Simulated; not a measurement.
# Cl2SeNd2, PBE: a self-consistent calculation at fixed positions

Program: an electronic-structure code (development build), plane waves with its own PAW datasets. The cell is a known structure type with other elements put in, then strained and with its atoms displaced. It was generated, and needn't be a real material.

## Input

Lengths are in Å, energies in eV and positions fractional. Keys for the starting density, mixing and convergence are left out.

```yaml
crystal:
  lattice:
    - [4.287628, -0.001756, -0.002267]
    - [-2.145335, 3.785687, 0.04383]
    - [-0.003901, 0.084835, 7.318045]
  atoms:
    - { symbol: Cl, position: [0.341442, 0.668259, 0.650381] }
    - { symbol: Cl, position: [0.656176, 0.312873, 0.367272] }
    - { symbol: Se, position: [0.014293, 0.009125, 0.9987] }
    - { symbol: Nd, position: [0.331532, 0.669356, 0.285384] }
    - { symbol: Nd, position: [0.669036, 0.341756, 0.718069] }
kpoints:
  mp_grid: { grid: [5, 5, 3], shift: [0.0, 0.0, 0.5] }
magnetization:
  spin_polarized: false
scf:
  occupations: { method: fermi_dirac }
  lower_state_search: "off"
hamiltonian:
  pseudopotentials: { kind: paw }
  xc: pbe
basis:
  ecutwfc: 420
```

## Result

- Free energy: -22294.7486 eV per cell, -4458.9497 eV per atom (its zero depends on the PAW datasets)
- Energy extrapolated to zero smearing: -22294.2357 eV per cell
- Valence electrons: 58
- k-points at the start of the run: 38
- Spin: not polarised

Electrons near each atom are the smooth valence density's integral over a sphere (radii in Å: Cl 1.28, Se 1.40, Nd 1.40). The spheres may overlap, only waves up to 11 Å⁻¹ are summed, and the values aren't ionic charges.

| Atom | Electrons |
|---|---|
| Cl 1 | 6.53 |
| Cl 2 | 6.53 |
| Se 3 | 15.01 |
| Nd 4 | 11.72 |
| Nd 5 | 11.77 |

Long-wave Fourier components of the smooth valence density, as its integral over the cell times exp(-iG·r), in electrons:

| h k l | d, Å | Re | Im |
|---|---|---|---|
| 0 0 1 | 7.317 | 2.07 | 0.62 |
| 0 1 0 | 3.784 | -0.18 | -0.65 |
| 1 -1 0 | 3.732 | -0.38 | -0.45 |
| 1 0 0 | 3.729 | -0.67 | -1.13 |
| 0 0 2 | 3.658 | -4.37 | 0.72 |
| 0 1 1 | 3.393 | 22.7 | -1.27 |
| 1 -1 -1 | 3.341 | 8.51 | -0.94 |
| 1 0 1 | 3.337 | 8.42 | -1.20 |
| 0 1 -1 | 3.330 | 8.54 | 0.40 |
| 1 0 -1 | 3.309 | 23.3 | -1.16 |
| 1 -1 1 | 3.308 | 23.0 | 0.34 |
| 0 1 2 | 2.661 | 16.8 | -0.75 |
| 1 -1 -2 | 2.628 | 14.7 | -0.24 |
| 1 0 2 | 2.625 | 14.8 | -0.52 |

This state isn't known to be the ground state.
